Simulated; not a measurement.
# BeRu2Si2, a composed functional: a self-consistent calculation at fixed positions

Program: an electronic-structure code (development build), plane waves with its own PAW datasets. The cell is a crystal's, with a point defect. It was generated, and needn't be a real material.

## Input

Lengths are in Å, energies in eV and positions fractional. Keys for the starting density, mixing and convergence are left out.

```yaml
crystal:
  lattice:
    - [0.014684, 3.867483, 0.018512]
    - [3.748084, 0.014684, -0.035621]
    - [1.922259, 1.919842, -4.457276]
  atoms:
    - { symbol: Be, position: [0.988184, 0.998724, 0.036268] }
    - { symbol: Ru, position: [0.731251, 0.276736, 0.501796] }
    - { symbol: Ru, position: [0.254407, 0.748763, 0.496603] }
    - { symbol: Si, position: [0.345778, 0.408618, 0.248782] }
    - { symbol: Si, position: [0.608565, 0.673545, 0.724852] }
kpoints:
  mp_grid: { grid: [5, 5, 4], shift: [0.5, 0.5, 0.5] }
magnetization:
  spin_polarized: false
scf:
  occupations: { method: fermi_dirac }
  lower_state_search: "off"
hamiltonian:
  pseudopotentials: { kind: paw }
  xc:
    exchange: { pbe: { weight: 1.0, kappa: 0.7, mu: 0.1119 } }
    correlation: { pbe: { weight: 1.0, beta: 0.0531 } }
basis:
  ecutwfc: 420
```

## Result

- Free energy: -12932.3197 eV per cell, -2586.4639 eV per atom (its zero depends on the PAW datasets)
- Energy extrapolated to zero smearing: -12932.3032 eV per cell
- Valence electrons: 42
- k-points at the start of the run: 50
- Spin: not polarised

Electrons near each atom are the smooth valence density's integral over a sphere (radii in Å: Be 1.31, Ru 1.40, Si 1.40). The spheres may overlap, only waves up to 11 Å⁻¹ are summed, and the values aren't ionic charges.

| Atom | Electrons |
|---|---|
| Be 1 | 1.36 |
| Ru 2 | 16.17 |
| Ru 3 | 16.18 |
| Si 4 | 4.86 |
| Si 5 | 5.23 |

Long-wave Fourier components of the smooth valence density, as its integral over the cell times exp(-iG·r), in electrons:

| h k l | d, Å | Re | Im |
|---|---|---|---|
| 0 0 1 | 4.448 | -24.6 | -0.40 |
| 1 0 0 | 3.559 | -3.17 | -0.33 |
| 1 0 1 | 3.534 | -0.24 | -0.56 |
| 0 1 1 | 3.477 | 0.80 | 0.05 |
| 0 1 0 | 3.431 | -3.26 | 0.70 |
| 1 1 1 | 2.702 | -15.6 | 0.43 |
| 1 -1 0 | 2.681 | -15.3 | -1.45 |
| 1 0 -1 | 2.364 | 2.18 | 0.19 |
| 0 1 2 | 2.347 | -1.00 | -0.05 |
| 1 0 2 | 2.342 | 0.16 | 0.13 |
| 1 -1 -1 | 2.317 | 14.1 | 1.65 |
| 1 1 2 | 2.316 | 14.4 | -0.39 |
| 0 1 -1 | 2.304 | 1.68 | -0.28 |
| 1 1 0 | 2.302 | 14.3 | -0.50 |

This state isn't known to be the ground state.
